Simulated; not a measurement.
# C2Rh4B4Ce2, PBE: a self-consistent calculation at fixed positions

Program: an electronic-structure code (development build), plane waves with its own PAW datasets. The cell is strained, with displaced atoms. It was generated, and needn't be a real material.

## Input

Lengths are in Å, energies in eV and positions fractional. Keys for the starting density, mixing and convergence are left out.

```yaml
crystal:
  lattice:
    - [-1.961794, 1.983312, 5.042903]
    - [3.97495, 0.041227, 0.003828]
    - [0.082455, 7.821087, 0.073497]
  atoms:
    - { symbol: C, position: [0.001265, 0.004253, 0.008424] }
    - { symbol: C, position: [0.010638, 0.043611, 0.500692] }
    - { symbol: Rh, position: [0.533473, 0.284262, 0.620212] }
    - { symbol: Rh, position: [0.494111, 0.247264, 0.117161] }
    - { symbol: Rh, position: [0.484388, 0.745668, 0.884291] }
    - { symbol: Rh, position: [0.506858, 0.763325, 0.380261] }
    - { symbol: B, position: [0.285621, 0.164574, 0.929955] }
    - { symbol: B, position: [0.285823, 0.14757, 0.422019] }
    - { symbol: B, position: [0.723008, 0.848668, 0.548634] }
    - { symbol: B, position: [0.693797, 0.882403, 0.07708] }
    - { symbol: Ce, position: [0.029549, 0.567176, 0.250904] }
    - { symbol: Ce, position: [0.027319, 0.482674, 0.740855] }
kpoints:
  mp_grid: { grid: [4, 5, 3], shift: [0.5, 0.0, 0.5] }
magnetization:
  spin_polarized: false
scf:
  occupations: { method: fermi_dirac }
  lower_state_search: "off"
hamiltonian:
  pseudopotentials: { kind: paw }
  xc: pbe
basis:
  ecutwfc: 420
```

## Result

- Free energy: -39894.6798 eV per cell, -3324.5566 eV per atom (its zero depends on the PAW datasets)
- Energy extrapolated to zero smearing: -39894.5277 eV per cell
- Valence electrons: 112
- k-points at the start of the run: 30
- Spin: not polarised

Electrons near each atom are the smooth valence density's integral over a sphere (radii in Å: C 1.06, Rh 1.40, B 1.15, Ce 1.40). The spheres may overlap, only waves up to 11 Å⁻¹ are summed, and the values aren't ionic charges.

| Atom | Electrons |
|---|---|
| C 1 | 4.15 |
| C 2 | 4.33 |
| Rh 3 | 16.50 |
| Rh 4 | 16.60 |
| Rh 5 | 16.52 |
| Rh 6 | 16.58 |
| B 7 | 3.52 |
| B 8 | 3.49 |
| B 9 | 3.46 |
| B 10 | 3.28 |
| Ce 11 | 9.35 |
| Ce 12 | 9.31 |

Long-wave Fourier components of the smooth valence density, as its integral over the cell times exp(-iG·r), in electrons:

| h k l | d, Å | Re | Im |
|---|---|---|---|
| 0 0 1 | 7.241 | -0.29 | -0.82 |
| 1 0 1 | 5.137 | -2.44 | -3.71 |
| 1 0 0 | 5.026 | -36.1 | -1.61 |
| 0 1 0 | 3.698 | -3.45 | 0.93 |
| 1 -1 0 | 3.694 | -2.85 | 1.20 |
| 1 0 2 | 3.667 | -3.68 | 1.17 |
| 0 0 2 | 3.620 | 2.48 | -0.61 |
| 1 0 -1 | 3.548 | -0.33 | -3.80 |
| 0 1 1 | 3.524 | 4.93 | -3.71 |
| 1 -1 1 | 3.465 | -2.52 | -0.54 |
| 1 -1 -1 | 3.140 | 1.75 | 0.05 |
| 0 1 -1 | 3.103 | -1.38 | 3.65 |
| 0 1 2 | 2.817 | -23.2 | 1.11 |
| 1 -1 2 | 2.758 | -22.9 | 0.17 |

This state isn't known to be the ground state.
